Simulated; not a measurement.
# H2Tb5CuS, PBE: a self-consistent calculation at fixed positions

Program: an electronic-structure code (development build), plane waves with its own PAW datasets. The cell is a known structure type with other elements put in, at an estimated volume. It was generated, and needn't be a real material.

## Input

Lengths are in Å, energies in eV and positions fractional. Keys for the starting density, mixing and convergence are left out.

```yaml
crystal:
  lattice:
    - [4.83485062, 0.0, 0.0]
    - [0.0, 4.83485062, 0.0]
    - [0.0, 0.0, 8.70474937]
  atoms:
    - { symbol: H, position: [0.0, 0.0, 0.2198] }
    - { symbol: H, position: [0.0, 0.0, 0.7802] }
    - { symbol: Tb, position: [0.5, 0.0, 0.2622], spin: -6.0 }
    - { symbol: Tb, position: [0.0, 0.5, 0.2622], spin: -6.0 }
    - { symbol: Tb, position: [0.5, 0.0, 0.7378], spin: -6.0 }
    - { symbol: Tb, position: [0.0, 0.5, 0.7378], spin: -6.0 }
    - { symbol: Cu, position: [0.0, 0.0, 0.0], spin: 1.0 }
    - { symbol: Tb, position: [0.0, 0.0, 0.5], spin: -6.0 }
    - { symbol: S, position: [0.5, 0.5, 0.5] }
kpoints:
  mp_grid: { grid: [4, 4, 2], shift: [0.0, 0.0, 0.5] }
magnetization:
  spin_polarized: true
scf:
  occupations: { method: fermi_dirac, width: 0.0862 }
hamiltonian:
  pseudopotentials: { kind: paw }
  xc: pbe
basis:
  ecutwfc: 420
```

## Result

- Free energy: -57278.6437 eV per cell, -6364.2937 eV per atom (its zero depends on the PAW datasets)
- Energy extrapolated to zero smearing: -57278.2699 eV per cell
- Valence electrons: 122
- k-points at the start of the run: 6
- Spin: collinear
- Total spin moment of the cell: about -30.8 μB

Electrons near each atom are the smooth valence density's integral over a sphere (radii in Å: H 0.66, Tb 1.40, Cu 1.40, S 1.32). The spheres may overlap, only waves up to 11 Å⁻¹ are summed, and the values aren't ionic charges. The spin moments are the program's own, from other spheres that don't overlap.

| Atom | Electrons | Spin moment, μB |
|---|---|---|
| H 1 | 0.64 | 0.01 |
| H 2 | 0.64 | 0.01 |
| Tb 3 | 16.81 | -5.75 |
| Tb 4 | 16.81 | -5.75 |
| Tb 5 | 16.81 | -5.75 |
| Tb 6 | 16.81 | -5.75 |
| Cu 7 | 18.29 | 0.00 |
| Tb 8 | 17.05 | -5.89 |
| S 9 | 5.18 | -0.01 |

Long-wave Fourier components of the smooth valence density, as its integral over the cell times exp(-iG·r), in electrons:

| h k l | d, Å | Re | Im |
|---|---|---|---|
| 0 0 1 | 8.705 | -9.78 | 0.00 |
| 0 1 0 | 4.835 | 29.6 | 0.00 |
| 1 0 0 | 4.835 | 29.6 | 0.00 |
| 0 0 2 | 4.352 | -23.5 | 0.00 |
| 0 1 1 | 4.227 | 6.31 | 0.00 |
| 0 1 -1 | 4.227 | 6.31 | 0.00 |
| 1 0 1 | 4.227 | 6.31 | 0.00 |
| 1 0 -1 | 4.227 | 6.31 | 0.00 |
| 1 1 0 | 3.419 | -17.7 | 0.00 |
| 1 -1 0 | 3.419 | -17.7 | 0.00 |
| 0 1 2 | 3.235 | 22.8 | 0.00 |
| 0 1 -2 | 3.235 | 22.8 | 0.00 |
| 1 0 2 | 3.235 | 22.8 | 0.00 |
| 1 0 -2 | 3.235 | 22.8 | 0.00 |

This state isn't known to be the ground state. An open f shell has many self-consistent states, and a run often ends in a higher one.
